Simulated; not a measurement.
# Cu3SbSe4, PBE: a self-consistent calculation at fixed positions

Program: an electronic-structure code (development build), plane waves with its own PAW datasets. The cell is strained, with displaced atoms. It was generated, and needn't be a real material.

## Input

Lengths are in Å, energies in eV and positions fractional. Keys for the starting density, mixing and convergence are left out.

```yaml
crystal:
  lattice:
    - [0.011411, 5.770751, 0.010363]
    - [5.739605, 0.011411, 0.009036]
    - [2.866506, 2.880756, -5.697898]
  atoms:
    - { symbol: Cu, position: [0.500764, 0.478913, 0.048726] }
    - { symbol: Sb, position: [0.932679, 0.986666, 0.025606] }
    - { symbol: Se, position: [0.593534, 0.617318, 0.232691] }
    - { symbol: Se, position: [0.408262, 0.885678, 0.743524] }
    - { symbol: Se, position: [0.107317, 0.162715, 0.268003] }
    - { symbol: Se, position: [0.908782, 0.469962, 0.705781] }
    - { symbol: Cu, position: [0.714145, 0.236049, 0.534078] }
    - { symbol: Cu, position: [0.231315, 0.757455, 0.547038] }
kpoints:
  mp_grid: { grid: [4, 4, 3], shift: [0.0, 0.0, 0.0] }
magnetization:
  spin_polarized: false
scf:
  occupations: { method: fermi_dirac }
  lower_state_search: "off"
hamiltonian:
  pseudopotentials: { kind: paw }
  xc: pbe
basis:
  ecutwfc: 420
```

## Result

- Free energy: -48235.5410 eV per cell, -6029.4426 eV per atom (its zero depends on the PAW datasets)
- Energy extrapolated to zero smearing: -48235.4864 eV per cell
- Valence electrons: 136
- k-points at the start of the run: 26
- Spin: not polarised

Electrons near each atom are the smooth valence density's integral over a sphere (radii in Å: Cu 1.40, Sb 1.40, Se 1.40). The spheres may overlap, only waves up to 11 Å⁻¹ are summed, and the values aren't ionic charges.

| Atom | Electrons |
|---|---|
| Cu 1 | 18.94 |
| Sb 2 | 13.02 |
| Se 3 | 15.52 |
| Se 4 | 15.13 |
| Se 5 | 14.98 |
| Se 6 | 15.25 |
| Cu 7 | 18.58 |
| Cu 8 | 18.80 |

Long-wave Fourier components of the smooth valence density, as its integral over the cell times exp(-iG·r), in electrons:

| h k l | d, Å | Re | Im |
|---|---|---|---|
| 0 0 1 | 5.707 | -9.32 | 1.20 |
| 1 0 0 | 5.157 | -8.65 | 3.66 |
| 1 0 1 | 5.143 | -7.28 | 8.41 |
| 0 1 0 | 5.134 | -8.90 | 2.77 |
| 0 1 1 | 5.121 | -16.2 | 5.94 |
| 1 1 1 | 4.077 | -6.88 | -8.11 |
| 1 -1 0 | 4.061 | -5.79 | -0.26 |
| 1 1 0 | 3.325 | 42.8 | -29.5 |
| 1 1 2 | 3.310 | 54.8 | 29.0 |
| 1 -1 -1 | 3.310 | 46.3 | 63.7 |
| 1 -1 1 | 3.309 | 64.7 | -50.9 |
| 1 0 -1 | 3.182 | -9.98 | 0.59 |
| 0 1 -1 | 3.176 | 3.07 | -2.39 |
| 1 0 2 | 3.171 | 0.76 | 12.4 |

This state isn't known to be the ground state.
